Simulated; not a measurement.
# TmZn3, PBE: a self-consistent calculation at fixed positions

Program: an electronic-structure code (development build), plane waves with its own PAW datasets. The cell is a known structure type with other elements put in, at an estimated volume. It was generated, and needn't be a real material.

## Input

Lengths are in Å, energies in eV and positions fractional. Keys for the starting density, mixing and convergence are left out.

```yaml
crystal:
  lattice:
    - [4.018107, 0.0, 0.0]
    - [0.0, 4.018107, 0.0]
    - [0.0, 0.0, 4.018107]
  atoms:
    - { symbol: Tm, position: [0.0, 0.0, 0.0] }
    - { symbol: Zn, position: [0.0, 0.5, 0.5] }
    - { symbol: Zn, position: [0.5, 0.0, 0.5] }
    - { symbol: Zn, position: [0.5, 0.5, 0.0] }
kpoints:
  mp_grid: { grid: [5, 5, 5], shift: [0.0, 0.0, 0.0] }
magnetization:
  spin_polarized: false
scf:
  occupations: { method: fermi_dirac, width: 0.0188 }
  lower_state_search: "off"
hamiltonian:
  pseudopotentials: { kind: paw }
  xc: pbe
basis:
  ecutwfc: 420
```

## Result

- Free energy: -22868.4394 eV per cell, -5717.1099 eV per atom (its zero depends on the PAW datasets)
- Energy extrapolated to zero smearing: -22868.4328 eV per cell
- Valence electrons: 59
- k-points at the start of the run: 10
- Spin: not polarised

Electrons near each atom are the smooth valence density's integral over a sphere (radii in Å: Tm 1.40, Zn 1.40). The spheres may overlap, only waves up to 11 Å⁻¹ are summed, and the values aren't ionic charges.

| Atom | Electrons |
|---|---|
| Tm 1 | 21.02 |
| Zn 2 | 11.28 |
| Zn 3 | 11.28 |
| Zn 4 | 11.28 |

Long-wave Fourier components of the smooth valence density, as its integral over the cell times exp(-iG·r), in electrons:

| h k l | d, Å | Re | Im |
|---|---|---|---|
| 0 0 1 | 4.018 | 8.55 | 0.00 |
| 0 1 0 | 4.018 | 8.55 | 0.00 |
| 1 0 0 | 4.018 | 8.55 | 0.00 |
| 0 1 1 | 2.841 | 7.08 | 0.00 |
| 0 1 -1 | 2.841 | 7.08 | 0.00 |
| 1 0 1 | 2.841 | 7.08 | 0.00 |
| 1 0 -1 | 2.841 | 7.08 | 0.00 |
| 1 1 0 | 2.841 | 7.08 | 0.00 |
| 1 -1 0 | 2.841 | 7.08 | 0.00 |
| 1 1 1 | 2.320 | 34.6 | 0.00 |
| 1 1 -1 | 2.320 | 34.6 | 0.00 |
| 1 -1 1 | 2.320 | 34.6 | 0.00 |
| 1 -1 -1 | 2.320 | 34.6 | 0.00 |
| 0 0 2 | 2.009 | 30.8 | 0.00 |

This state isn't known to be the ground state.
